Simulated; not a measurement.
# Lu4Si4Mn4, a composed functional: a self-consistent calculation at fixed positions

Program: an electronic-structure code (development build), plane waves with its own PAW datasets. The cell is disordered. It was generated, and needn't be a real material.

## Input

Lengths are in Å, energies in eV and positions fractional. Keys for the starting density, mixing and convergence are left out.

```yaml
crystal:
  lattice:
    - [5.867272, -0.732242, 0.052545]
    - [-0.265335, 5.631222, 0.539277]
    - [-0.38199, 1.336296, 6.756159]
  atoms:
    - { symbol: Lu, position: [0.363394, 0.686042, 0.351039] }
    - { symbol: Lu, position: [0.888819, 0.81132, 0.804485] }
    - { symbol: Lu, position: [0.812463, 0.421708, 0.221331] }
    - { symbol: Lu, position: [0.690758, 0.33834, 0.670124] }
    - { symbol: Si, position: [0.220504, 0.551814, 0.018925] }
    - { symbol: Si, position: [0.092066, 0.149548, 0.138616] }
    - { symbol: Si, position: [0.304289, 0.84229, 0.667024] }
    - { symbol: Si, position: [0.286467, 0.437651, 0.742967] }
    - { symbol: Mn, position: [0.384437, 0.185651, 0.381435] }
    - { symbol: Mn, position: [0.316801, 0.0247, 0.932169] }
    - { symbol: Mn, position: [0.934944, 0.806232, 0.406402] }
    - { symbol: Mn, position: [0.707357, 0.987555, 0.09045] }
kpoints:
  mp_grid: { grid: [3, 4, 3], shift: [0.5, 0.5, 0.0] }
magnetization:
  spin_polarized: false
scf:
  occupations: { method: fermi_dirac }
  lower_state_search: "off"
hamiltonian:
  pseudopotentials: { kind: paw }
  xc:
    exchange: { pbe: { weight: 1.0, kappa: 0.832, mu: 0.1172 } }
    correlation: pbe
basis:
  ecutwfc: 420
```

## Result

- Free energy: -76271.0669 eV per cell, -6355.9222 eV per atom (its zero depends on the PAW datasets)
- Energy extrapolated to zero smearing: -76270.7954 eV per cell
- Valence electrons: 176
- k-points at the start of the run: 18
- Spin: not polarised

Electrons near each atom are the smooth valence density's integral over a sphere (radii in Å: Lu 1.40, Si 1.40, Mn 1.40). The spheres may overlap, only waves up to 11 Å⁻¹ are summed, and the values aren't ionic charges.

| Atom | Electrons |
|---|---|
| Lu 1 | 23.17 |
| Lu 2 | 23.09 |
| Lu 3 | 23.07 |
| Lu 4 | 23.02 |
| Si 5 | 3.84 |
| Si 6 | 3.94 |
| Si 7 | 3.86 |
| Si 8 | 3.78 |
| Mn 9 | 14.58 |
| Mn 10 | 14.88 |
| Mn 11 | 14.53 |
| Mn 12 | 14.59 |

Long-wave Fourier components of the smooth valence density, as the integral over the cell of the density times exp(-iG·r), in electrons:

| h k l | d, Å | Re | Im |
|---|---|---|---|
| 0 0 1 | 6.603 | -6.79 | -15.1 |
| 1 0 0 | 5.827 | -2.59 | 25.7 |
| 0 1 0 | 5.356 | 3.13 | 10.6 |
| 0 1 1 | 4.886 | 23.6 | 11.3 |
| 1 0 -1 | 4.419 | 22.0 | -0.55 |
| 1 0 1 | 4.320 | -1.60 | 16.0 |
| 1 -1 0 | 4.290 | -11.9 | -37.0 |
| 1 -1 -1 | 4.076 | -22.3 | -9.93 |
| 0 1 -1 | 3.683 | 19.6 | -13.9 |
| 1 1 0 | 3.669 | 12.7 | 8.00 |
| 1 1 1 | 3.482 | -40.7 | -2.10 |
| 0 0 2 | 3.301 | -29.9 | 23.6 |
| 1 -1 1 | 3.255 | 21.1 | 25.5 |
| 0 1 2 | 3.248 | -9.89 | 17.5 |

This state isn't known to be the ground state. Spin polarisation was switched off, and a magnetic state may lie much lower.
